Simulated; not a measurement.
# O5B2La2H, BLYP: a self-consistent calculation at fixed positions

Program: an electronic-structure code (development build), plane waves with its own PAW datasets. The cell is a crystal's, with a point defect. It was generated, and needn't be a real material.

## Input

Lengths are in Å, energies in eV and positions fractional. Keys for the starting density, mixing and convergence are left out.

```yaml
crystal:
  lattice:
    - [6.358201, -0.007835, 0.001684]
    - [-0.006275, 5.057687, -0.005957]
    - [-1.28691, -0.003081, 4.025241]
  atoms:
    - { symbol: O, position: [0.377816, 0.243926, 0.321784] }
    - { symbol: O, position: [0.623151, 0.74366, 0.684094] }
    - { symbol: B, position: [0.258512, 0.253367, 0.996763] }
    - { symbol: B, position: [0.742554, 0.751748, 0.004166] }
    - { symbol: La, position: [0.77833, 0.247124, 0.622272] }
    - { symbol: La, position: [0.220864, 0.749148, 0.371445] }
    - { symbol: O, position: [0.175294, 0.020881, 0.847875] }
    - { symbol: O, position: [0.830323, 0.516661, 0.166166] }
    - { symbol: H, position: [0.829636, 0.982282, 0.161382] }
    - { symbol: O, position: [0.174939, 0.476498, 0.838615] }
kpoints:
  mp_grid: { grid: [3, 4, 5], shift: [0.5, 0.5, 0.5] }
magnetization:
  spin_polarized: false
scf:
  occupations: { method: gaussian, width: 0.232 }
  lower_state_search: "off"
hamiltonian:
  pseudopotentials: { kind: paw }
  xc: blyp
total_charge: 2
basis:
  ecutwfc: 420
```

## Result

- Free energy: -15744.7553 eV per cell, -1574.4755 eV per atom (its zero depends on the PAW datasets)
- Energy extrapolated to zero smearing: -15744.6857 eV per cell
- Valence electrons: 57
- k-points at the start of the run: 30
- Spin: not polarised

Electrons near each atom are the smooth valence density's integral over a sphere (radii in Å: O 0.95, B 1.15, La 1.40, H 0.66). The spheres may overlap, only waves up to 11 Å⁻¹ are summed, and the values aren't ionic charges.

| Atom | Electrons |
|---|---|
| O 1 | 5.78 |
| O 2 | 5.80 |
| B 3 | 5.65 |
| B 4 | 4.47 |
| La 5 | 7.95 |
| La 6 | 7.97 |
| O 7 | 5.80 |
| O 8 | 5.78 |
| H 9 | 0.73 |
| O 10 | 5.81 |

Long-wave Fourier components of the smooth valence density, as its integral over the cell times exp(-iG·r), in electrons:

| h k l | d, Å | Re | Im |
|---|---|---|---|
| 1 0 0 | 6.057 | 2.86 | -4.32 |
| 0 1 0 | 5.058 | -4.57 | -0.79 |
| 0 0 1 | 4.026 | -0.53 | 3.38 |
| 1 0 -1 | 3.953 | 7.89 | -3.75 |
| 1 -1 0 | 3.888 | -1.03 | -3.62 |
| 1 1 0 | 3.876 | -3.17 | -4.10 |
| 0 1 -1 | 3.153 | -1.06 | -3.14 |
| 0 1 1 | 3.146 | -2.42 | 2.88 |
| 1 1 -1 | 3.115 | -12.1 | -3.21 |
| 1 -1 -1 | 3.114 | 16.7 | -3.99 |
| 2 0 0 | 3.028 | -18.0 | -2.90 |
| 1 0 1 | 2.963 | 4.71 | -0.93 |
| 2 0 -1 | 2.877 | -17.3 | 0.04 |
| 2 -1 0 | 2.602 | -7.43 | -2.87 |

This state isn't known to be the ground state.
